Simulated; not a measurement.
# Cu2W2O8, RPBE: a self-consistent calculation at fixed positions

Program: an electronic-structure code (development build), plane waves with its own PAW datasets. The cell matches entry 4000806 of the Crystallography Open Database, at 1.035 times its volume per atom.

## Input

Lengths are in Å, energies in eV and positions fractional. Keys for the starting density, mixing and convergence are left out.

```yaml
crystal:
  lattice:
    - [4.672726, 0.0, 0.0]
    - [0.538931, 5.787546, 0.0]
    - [-0.126882, -0.103559, 4.9097]
  atoms:
    - { symbol: Cu, position: [0.4977, 0.6621, 0.2458] }
    - { symbol: Cu, position: [0.5023, 0.3379, 0.7542] }
    - { symbol: W, position: [0.01607, 0.1769, 0.25208] }
    - { symbol: W, position: [0.98393, 0.8231, 0.74792] }
    - { symbol: O, position: [0.2526, 0.358, 0.4232] }
    - { symbol: O, position: [0.7474, 0.642, 0.5768] }
    - { symbol: O, position: [0.2178, 0.888, 0.4306] }
    - { symbol: O, position: [0.7822, 0.112, 0.5694] }
    - { symbol: O, position: [0.7388, 0.387, 0.0941] }
    - { symbol: O, position: [0.2612, 0.613, 0.9059] }
    - { symbol: O, position: [0.7763, 0.904, 0.0613] }
    - { symbol: O, position: [0.2237, 0.096, 0.9387] }
kpoints:
  mp_grid: { grid: [4, 3, 4], shift: [0.0, 0.0, 0.0] }
magnetization:
  spin_polarized: false
scf:
  occupations: { method: fermi_dirac }
  lower_state_search: "off"
hamiltonian:
  pseudopotentials: { kind: paw }
  xc: rpbe
total_charge: -1
basis:
  ecutwfc: 420
```

## Result

- Free energy: -38597.5130 eV per cell, -3216.4594 eV per atom (its zero depends on the PAW datasets)
- Energy extrapolated to zero smearing: -38597.4406 eV per cell
- Valence electrons: 115
- k-points at the start of the run: 26
- Spin: not polarised

Electrons near each atom are the smooth valence density's integral over a sphere (radii in Å: Cu 1.40, W 1.40, O 0.95). The spheres may overlap, only waves up to 11 Å⁻¹ are summed, and the values aren't ionic charges.

| Atom | Electrons |
|---|---|
| Cu 1 | 18.91 |
| Cu 2 | 18.91 |
| W 3 | 13.60 |
| W 4 | 13.60 |
| O 5 | 5.81 |
| O 6 | 5.81 |
| O 7 | 5.81 |
| O 8 | 5.81 |
| O 9 | 5.80 |
| O 10 | 5.80 |
| O 11 | 5.79 |
| O 12 | 5.79 |

Long-wave Fourier components of the smooth valence density, as its integral over the cell times exp(-iG·r), in electrons:

| h k l | d, Å | Re | Im |
|---|---|---|---|
| 0 1 0 | 5.786 | -6.01 | 0.00 |
| 0 0 1 | 4.910 | 0.26 | 0.00 |
| 1 0 0 | 4.651 | -10.2 | 0.00 |
| 1 1 0 | 3.800 | 26.2 | 0.00 |
| 0 1 -1 | 3.783 | -9.24 | 0.00 |
| 0 1 1 | 3.705 | 8.20 | 0.00 |
| 1 -1 0 | 3.472 | 28.4 | 0.00 |
| 1 0 -1 | 3.417 | -0.08 | 0.00 |
| 1 0 1 | 3.337 | -3.30 | 0.00 |
| 1 1 -1 | 3.055 | 40.2 | 0.00 |
| 1 1 1 | 2.958 | -35.9 | 0.00 |
| 0 2 0 | 2.893 | -17.2 | 0.00 |
| 1 -1 -1 | 2.842 | -34.1 | 0.00 |
| 1 -1 1 | 2.828 | 32.6 | 0.00 |

This state isn't known to be the ground state.
